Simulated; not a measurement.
# Pt5RhCd2, r2SCAN: a self-consistent calculation at fixed positions

Program: an electronic-structure code (development build), plane waves with its own PAW datasets. The cell is a crystal's, with a point defect. It was generated, and needn't be a real material.

## Input

Lengths are in Å, energies in eV and positions fractional. Keys for the starting density, mixing and convergence are left out.

```yaml
crystal:
  lattice:
    - [-0.062296, -0.184784, 6.212697]
    - [5.1327, -3.685076, 3.161547]
    - [5.250484, 3.763437, -3.261868]
  atoms:
    - { symbol: Pt, position: [0.516533, 0.005282, 0.509871] }
    - { symbol: Rh, position: [0.983722, 0.005055, 0.496595] }
    - { symbol: Pt, position: [0.528553, 0.479953, 0.027707] }
    - { symbol: Pt, position: [0.012175, 0.517801, 0.990046] }
    - { symbol: Cd, position: [0.523261, 0.966807, 0.991771] }
    - { symbol: Pt, position: [0.521094, 0.471597, 0.508175] }
    - { symbol: Pt, position: [0.026415, 0.481551, 0.508993] }
    - { symbol: Cd, position: [0.017994, 0.986961, 0.999705] }
kpoints:
  mp_grid: { grid: [4, 3, 3], shift: [0.5, 0.5, 0.0] }
magnetization:
  spin_polarized: false
scf:
  occupations: { method: fermi_dirac }
  lower_state_search: "off"
hamiltonian:
  pseudopotentials: { kind: paw }
  xc: r2scan
basis:
  ecutwfc: 500
```

## Result

- Free energy: -85621.8193 eV per cell, -10702.7274 eV per atom (its zero depends on the PAW datasets)
- Energy extrapolated to zero smearing: -85621.5774 eV per cell
- Valence electrons: 147
- k-points at the start of the run: 18
- Spin: not polarised

Electrons near each atom are the smooth valence density's integral over a sphere (radii in Å: Pt 1.40, Rh 1.40, Cd 1.40). The spheres may overlap, only waves up to 11 Å⁻¹ are summed, and the values aren't ionic charges.

| Atom | Electrons |
|---|---|
| Pt 1 | 16.49 |
| Rh 2 | 15.60 |
| Pt 3 | 16.48 |
| Pt 4 | 16.48 |
| Cd 5 | 18.42 |
| Pt 6 | 16.45 |
| Pt 7 | 16.45 |
| Cd 8 | 18.42 |

Long-wave Fourier components of the smooth valence density, as its integral over the cell times exp(-iG·r), in electrons:

| h k l | d, Å | Re | Im |
|---|---|---|---|
| 0 0 1 | 5.986 | 4.57 | 1.57 |
| 0 1 0 | 5.906 | 3.33 | -0.70 |
| 1 0 -1 | 5.370 | 0.88 | -2.01 |
| 1 1 0 | 5.281 | -0.34 | 4.99 |
| 0 1 1 | 5.190 | 4.10 | 11.7 |
| 1 1 -1 | 4.857 | 1.06 | 1.56 |
| 1 0 0 | 4.584 | -0.43 | 4.45 |
| 0 1 -1 | 3.627 | 5.06 | 7.35 |
| 1 0 -2 | 3.591 | -0.14 | -2.50 |
| 1 2 0 | 3.504 | 0.06 | -7.14 |
| 1 -1 -1 | 3.445 | 1.34 | 0.57 |
| 1 1 1 | 3.427 | -0.04 | -8.00 |
| 0 1 2 | 3.141 | 4.19 | 5.24 |
| 0 2 1 | 3.106 | 4.12 | 4.11 |

This state isn't known to be the ground state.
